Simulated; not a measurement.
# NdPd3, PBE: a self-consistent calculation at fixed positions

Program: an electronic-structure code (development build), plane waves with its own PAW datasets. The cell matches entry 1539751 of the Crystallography Open Database, at 1.011 times its volume per atom.

## Input

Lengths are in Å, energies in eV and positions fractional. Keys for the starting density, mixing and convergence are left out.

```yaml
crystal:
  lattice:
    - [4.13978431, 0.0, 0.0]
    - [0.0, 4.13978431, 0.0]
    - [0.0, 0.0, 4.13978431]
  atoms:
    - { symbol: Nd, position: [0.0, 0.0, 0.0] }
    - { symbol: Pd, position: [0.0, 0.5, 0.5] }
    - { symbol: Pd, position: [0.5, 0.0, 0.5] }
    - { symbol: Pd, position: [0.5, 0.5, 0.0] }
kpoints:
  mp_grid: { grid: [4, 4, 4], shift: [0.0, 0.0, 0.0] }
magnetization:
  spin_polarized: true
scf:
  occupations: { method: fermi_dirac }
hamiltonian:
  pseudopotentials: { kind: paw }
  xc: pbe
basis:
  ecutwfc: 420
```

## Result

- Free energy: -28252.5108 eV per cell, -7063.1277 eV per atom (its zero depends on the PAW datasets)
- Energy extrapolated to zero smearing: -28252.4710 eV per cell
- Valence electrons: 68
- k-points at the start of the run: 36 (the crystal's symmetry wasn't imposed)
- Spin: collinear
- Total spin moment of the cell: about 3.1 μB

Electrons near each atom are the smooth valence density's integral over a sphere (radii in Å: Nd 1.40, Pd 1.40). The spheres may overlap, only waves up to 11 Å⁻¹ are summed, and the values aren't ionic charges. The spin moments are the program's own, from other spheres that don't overlap.

| Atom | Electrons | Spin moment, μB |
|---|---|---|
| Nd 1 | 11.71 | 3.02 |
| Pd 2 | 17.32 | -0.03 |
| Pd 3 | 17.32 | -0.03 |
| Pd 4 | 17.32 | -0.03 |

Long-wave Fourier components of the smooth valence density, as its integral over the cell times exp(-iG·r), in electrons:

| h k l | d, Å | Re | Im |
|---|---|---|---|
| 0 0 1 | 4.140 | -5.15 | 0.00 |
| 0 1 0 | 4.140 | -5.15 | 0.00 |
| 1 0 0 | 4.140 | -5.15 | 0.00 |
| 0 1 1 | 2.927 | -5.07 | 0.00 |
| 0 1 -1 | 2.927 | -5.07 | 0.00 |
| 1 0 1 | 2.927 | -5.07 | 0.00 |
| 1 0 -1 | 2.927 | -5.07 | 0.00 |
| 1 1 0 | 2.927 | -5.07 | 0.00 |
| 1 -1 0 | 2.927 | -5.07 | 0.00 |
| 1 1 1 | 2.390 | 32.7 | 0.00 |
| 1 1 -1 | 2.390 | 32.7 | 0.00 |
| 1 -1 1 | 2.390 | 32.7 | 0.00 |
| 1 -1 -1 | 2.390 | 32.7 | 0.00 |
| 0 0 2 | 2.070 | 26.8 | 0.00 |

This state isn't known to be the ground state. An open f shell has many self-consistent states, and a run often ends in a higher one.
